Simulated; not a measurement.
# Br6Gd4, r2SCAN: a self-consistent calculation at fixed positions

Program: an electronic-structure code (development build), plane waves with its own PAW datasets. The cell is strained, with displaced atoms. It was generated, and needn't be a real material.

## Input

Lengths are in Å, energies in eV and positions fractional. Keys for the starting density, mixing and convergence are left out.

```yaml
crystal:
  lattice:
    - [-0.017193, 4.050512, 0.094271]
    - [8.478656, -2.060691, 0.064773]
    - [-3.181915, 1.815985, -9.480023]
  atoms:
    - { symbol: Br, position: [0.968252, 0.640416, 0.716684] }
    - { symbol: Br, position: [0.079966, 0.34757, 0.268518] }
    - { symbol: Br, position: [0.707602, 0.651807, 0.108223] }
    - { symbol: Br, position: [0.225417, 0.340622, 0.886006] }
    - { symbol: Gd, position: [0.437773, 0.792785, 0.988327] }
    - { symbol: Gd, position: [0.610041, 0.233734, 0.059385] }
    - { symbol: Gd, position: [0.059095, 0.991684, 0.723001] }
    - { symbol: Gd, position: [0.881336, 0.034948, 0.287295] }
    - { symbol: Br, position: [0.651374, 0.805349, 0.505428] }
    - { symbol: Br, position: [0.318584, 0.204335, 0.507036] }
kpoints:
  mp_grid: { grid: [5, 3, 2], shift: [0.0, 0.0, 0.0] }
magnetization:
  spin_polarized: false
scf:
  occupations: { method: fermi_dirac }
  lower_state_search: standard
hamiltonian:
  pseudopotentials: { kind: paw }
  xc: r2scan
basis:
  ecutwfc: 500
```

## Result

- Free energy: -54127.1423 eV per cell, -5412.7142 eV per atom (its zero depends on the PAW datasets)
- Energy extrapolated to zero smearing: -54126.9032 eV per cell
- Valence electrons: 114
- k-points at the start of the run: 16
- Spin: not polarised

Electrons near each atom are the smooth valence density's integral over a sphere (radii in Å: Br 1.40, Gd 1.40). The spheres may overlap, only waves up to 11 Å⁻¹ are summed, and the values aren't ionic charges.

| Atom | Electrons |
|---|---|
| Br 1 | 6.09 |
| Br 2 | 6.23 |
| Br 3 | 6.25 |
| Br 4 | 6.17 |
| Gd 5 | 15.88 |
| Gd 6 | 15.84 |
| Gd 7 | 15.80 |
| Gd 8 | 15.83 |
| Br 9 | 6.13 |
| Br 10 | 6.13 |

Long-wave Fourier components of the smooth valence density, as its integral over the cell times exp(-iG·r), in electrons:

| h k l | d, Å | Re | Im |
|---|---|---|---|
| 0 0 1 | 9.477 | 20.4 | -4.02 |
| 0 1 0 | 7.999 | 27.6 | -3.73 |
| 0 1 -1 | 7.436 | 6.07 | 0.83 |
| 0 1 1 | 5.312 | -19.9 | 0.77 |
| 0 1 -2 | 4.833 | -13.4 | 4.21 |
| 0 0 2 | 4.738 | 0.97 | -7.49 |
| 0 2 -1 | 4.215 | -17.9 | -0.16 |
| 0 2 0 | 3.999 | -11.4 | -0.18 |
| 1 0 0 | 3.920 | 2.87 | 5.57 |
| 1 -1 1 | 3.890 | -3.04 | 6.24 |
| 1 -1 0 | 3.835 | 12.0 | 8.72 |
| 1 0 1 | 3.731 | -3.71 | 8.39 |
| 0 2 -2 | 3.718 | -36.1 | 0.27 |
| 0 1 2 | 3.591 | -11.9 | 6.16 |

This state isn't known to be the ground state.
